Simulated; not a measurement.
# Pt6Cr2, BLYP with spin-orbit coupling: a self-consistent calculation at fixed positions

Program: an electronic-structure code (development build), plane waves with its own PAW datasets. The cell is a known structure type with other elements put in, at an estimated volume. It was generated, and needn't be a real material.

## Input

Lengths are in Å, energies in eV and positions fractional. Keys for the starting density, mixing and convergence are left out.

```yaml
crystal:
  lattice:
    - [0.0, 0.0, 5.904553]
    - [4.754346, -3.366631, 2.952277]
    - [4.754346, 3.366631, -2.952277]
  atoms:
    - { symbol: Pt, position: [0.5, 0.0, 0.5] }
    - { symbol: Pt, position: [0.0, 0.0, 0.5] }
    - { symbol: Pt, position: [0.5, 0.5, 0.0] }
    - { symbol: Pt, position: [0.0, 0.5, 0.0] }
    - { symbol: Cr, position: [0.5, 0.0, 0.0], spin: 3, spin_axis: [0.72797, 0.51548, -0.45204] }
    - { symbol: Pt, position: [0.5, 0.5, 0.5] }
    - { symbol: Pt, position: [0.0, 0.5, 0.5] }
    - { symbol: Cr, position: [0.0, 0.0, 0.0], spin: -3, spin_axis: [0.72797, 0.51548, -0.45204] }
kpoints:
  mp_grid: { grid: [4, 4, 4], shift: [0.0, 0.5, 0.5] }
magnetization:
  noncollinear: true
  spin_orbit: true
scf:
  occupations: { method: fermi_dirac }
hamiltonian:
  pseudopotentials: { kind: paw_fr }
  xc: blyp
basis:
  ecutwfc: 420
```

## Result

- Free energy: -82268.7903 eV per cell, -10283.5988 eV per atom (its zero depends on the PAW datasets)
- Energy extrapolated to zero smearing: -82268.5694 eV per cell
- Valence electrons: 136
- k-points at the start of the run: 32
- Spin: spinor wavefunctions
- Total spin moment of the cell: about (0.0, 0.0, 0.0) μB

Electrons near each atom are the smooth valence density's integral over a sphere (radii in Å: Pt 1.40, Cr 1.40). The spheres may overlap, only waves up to 11 Å⁻¹ are summed, and the values aren't ionic charges. The spin moments are the program's own, under a smooth weight round each atom that overlaps its neighbours', so an atom can show some of a neighbour's spin and they needn't add up to the total.

| Atom | Electrons | Spin moment (x, y, z), μB |
|---|---|---|
| Pt 1 | 16.53 | 0.00, 0.00, 0.00 |
| Pt 2 | 16.53 | 0.00, 0.00, 0.00 |
| Pt 3 | 16.53 | 0.00, 0.00, 0.00 |
| Pt 4 | 16.53 | 0.00, 0.00, 0.00 |
| Cr 5 | 12.66 | 0.13, 0.02, 3.41 |
| Pt 6 | 16.49 | 0.00, 0.00, 0.08 |
| Pt 7 | 16.49 | 0.00, 0.00, -0.08 |
| Cr 8 | 12.66 | -0.13, -0.02, -3.41 |

Long-wave Fourier components of the smooth valence density, as the integral over the cell of the density times exp(-iG·r), in electrons:

| h k l | d, Å | Re | Im |
|---|---|---|---|
| 0 0 1 | 5.495 | -6.42 | 0.00 |
| 0 1 0 | 5.495 | -6.42 | 0.00 |
| 0 1 1 | 4.754 | -5.94 | 0.00 |
| 0 1 -1 | 3.367 | -3.87 | 0.00 |
| 2 1 -1 | 2.952 | -2.88 | 0.00 |
| 0 1 2 | 2.868 | -2.58 | 0.00 |
| 0 2 1 | 2.868 | -2.58 | 0.00 |
| 0 0 2 | 2.748 | 76.9 | 0.00 |
| 0 2 0 | 2.748 | 76.9 | 0.00 |
| 2 1 -2 | 2.601 | -1.74 | 0.00 |
| 2 2 -1 | 2.601 | -1.74 | 0.00 |
| 2 0 -1 | 2.601 | -1.74 | 0.00 |
| 2 1 0 | 2.601 | -1.74 | 0.00 |
| 2 0 -2 | 2.508 | 69.9 | 0.00 |

This state isn't known to be the ground state.
